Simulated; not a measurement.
# PrSb, LDA: a self-consistent calculation at fixed positions

Program: an electronic-structure code (development build), plane waves with its own PAW datasets. The cell is a known structure type with other elements put in, at an estimated volume. It was generated, and needn't be a real material.

## Input

Lengths are in Å, energies in eV and positions fractional. Keys for the starting density, mixing and convergence are left out.

```yaml
crystal:
  lattice:
    - [0.0, 3.204165, 3.204165]
    - [3.204165, 0.0, 3.204165]
    - [3.204165, 3.204165, 0.0]
  atoms:
    - { symbol: Pr, position: [0.0, 0.0, 0.0] }
    - { symbol: Sb, position: [0.5, 0.5, 0.5] }
kpoints:
  mp_grid: { grid: [5, 5, 5], shift: [0.0, 0.0, 0.0] }
magnetization:
  spin_polarized: false
scf:
  occupations: { method: tetrahedron }
  lower_state_search: "off"
hamiltonian:
  pseudopotentials: { kind: paw }
  xc: lda
basis:
  ecutwfc: 420
```

## Result

- Free energy: -13089.1561 eV per cell, -6544.5780 eV per atom (its zero depends on the PAW datasets)
- Valence electrons: 28
- k-points at the start of the run: 10
- Spin: not polarised

Electrons near each atom are the smooth valence density's integral over a sphere (radii in Å: Pr 1.40, Sb 1.40). The spheres may overlap, only waves up to 11 Å⁻¹ are summed, and the values aren't ionic charges.

| Atom | Electrons |
|---|---|
| Pr 1 | 10.36 |
| Sb 2 | 13.25 |

Long-wave Fourier components of the smooth valence density, as its integral over the cell times exp(-iG·r), in electrons:

| h k l | d, Å | Re | Im |
|---|---|---|---|
| 1 1 1 | 3.700 | -3.27 | 0.00 |
| 0 1 0 | 3.700 | -3.27 | 0.00 |
| 1 0 0 | 3.700 | -3.27 | 0.00 |
| 0 0 1 | 3.700 | -3.27 | 0.00 |
| 0 1 1 | 3.204 | 15.4 | 0.00 |
| 1 0 1 | 3.204 | 15.4 | 0.00 |
| 1 1 0 | 3.204 | 15.4 | 0.00 |
| 1 1 2 | 2.266 | 10.1 | 0.00 |
| 1 2 1 | 2.266 | 10.1 | 0.00 |
| 1 -1 0 | 2.266 | 10.1 | 0.00 |
| 2 1 1 | 2.266 | 10.1 | 0.00 |
| 0 1 -1 | 2.266 | 10.1 | 0.00 |
| 1 0 -1 | 2.266 | 10.1 | 0.00 |
| 1 2 0 | 1.932 | -3.33 | 0.00 |

This state isn't known to be the ground state.
